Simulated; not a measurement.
# B2Ru2Er, r2SCAN +U: a self-consistent calculation at fixed positions

Program: an electronic-structure code (development build), plane waves with its own PAW datasets. The cell is a known structure type with other elements put in, then strained and with its atoms displaced. It was generated, and needn't be a real material.

## Input

Lengths are in Å, energies in eV and positions fractional. Keys for the starting density, mixing and convergence are left out.

```yaml
crystal:
  lattice:
    - [-0.005424, 3.874303, -0.052197]
    - [3.619678, -0.005424, -0.091627]
    - [1.918794, 1.998053, -4.344827]
  atoms:
    - { symbol: B, position: [0.390209, 0.379748, 0.249837] }
    - { symbol: B, position: [0.595016, 0.610306, 0.772023] }
    - { symbol: Ru, position: [0.773074, 0.246445, 0.527664] }
    - { symbol: Ru, position: [0.273329, 0.739985, 0.512534] }
    - { symbol: Er, position: [0.028208, 0.007393, 0.963092] }
kpoints:
  mp_grid: { grid: [5, 6, 4], shift: [0.0, 0.5, 0.5] }
magnetization:
  spin_polarized: false
scf:
  occupations: { method: fermi_dirac }
hamiltonian:
  pseudopotentials: { kind: paw }
  xc: r2scan
  hubbard:
    projectors: all-electron-ortho-atomic
    sites:
      - { species: Er, l: f, u_eff: 5.29 }
      - { species: Ru, l: d, u_eff: 2.56 }
basis:
  ecutwfc: 500
```

## Result

- Free energy: -24185.5425 eV per cell, -4837.1085 eV per atom (its zero depends on the PAW datasets)
- Energy extrapolated to zero smearing: -24185.4711 eV per cell
- Valence electrons: 60
- k-points at the start of the run: 60
- Spin: not polarised

Electrons near each atom are the smooth valence density's integral over a sphere (radii in Å: B 1.15, Ru 1.40, Er 1.40). The spheres may overlap, only waves up to 11 Å⁻¹ are summed, and the values aren't ionic charges.

| Atom | Electrons |
|---|---|
| B 1 | 3.00 |
| B 2 | 3.17 |
| Ru 3 | 15.90 |
| Ru 4 | 15.92 |
| Er 5 | 20.43 |

Eigenvalues of the Hubbard occupation matrices (for one spin):

- Ru 3 4d: 0.68 0.71 0.72 0.76 0.80
- Ru 4 4d: 0.68 0.71 0.73 0.76 0.81
- Er 5 4f: 0.01 0.87 0.98 0.99 0.99 0.99 1.00

Long-wave Fourier components of the smooth valence density, as its integral over the cell times exp(-iG·r), in electrons:

| h k l | d, Å | Re | Im |
|---|---|---|---|
| 0 0 1 | 4.268 | -7.20 | 7.18 |
| 1 0 1 | 3.565 | 12.9 | 1.22 |
| 1 0 0 | 3.490 | 13.0 | -2.94 |
| 0 1 1 | 3.393 | 14.6 | 2.87 |
| 0 1 0 | 3.270 | 12.6 | -0.80 |
| 1 -1 0 | 2.648 | -1.40 | 1.55 |
| 1 1 1 | 2.638 | -1.12 | 4.06 |
| 1 0 2 | 2.325 | 13.9 | 2.71 |
| 1 1 2 | 2.303 | 24.8 | -2.18 |
| 0 1 2 | 2.294 | 10.3 | 5.00 |
| 1 -1 -1 | 2.269 | 25.2 | -5.01 |
| 1 0 -1 | 2.262 | 12.2 | -4.53 |
| 1 -1 1 | 2.232 | 24.5 | -3.11 |
| 1 1 0 | 2.189 | 24.6 | -3.87 |

This state isn't known to be the ground state.
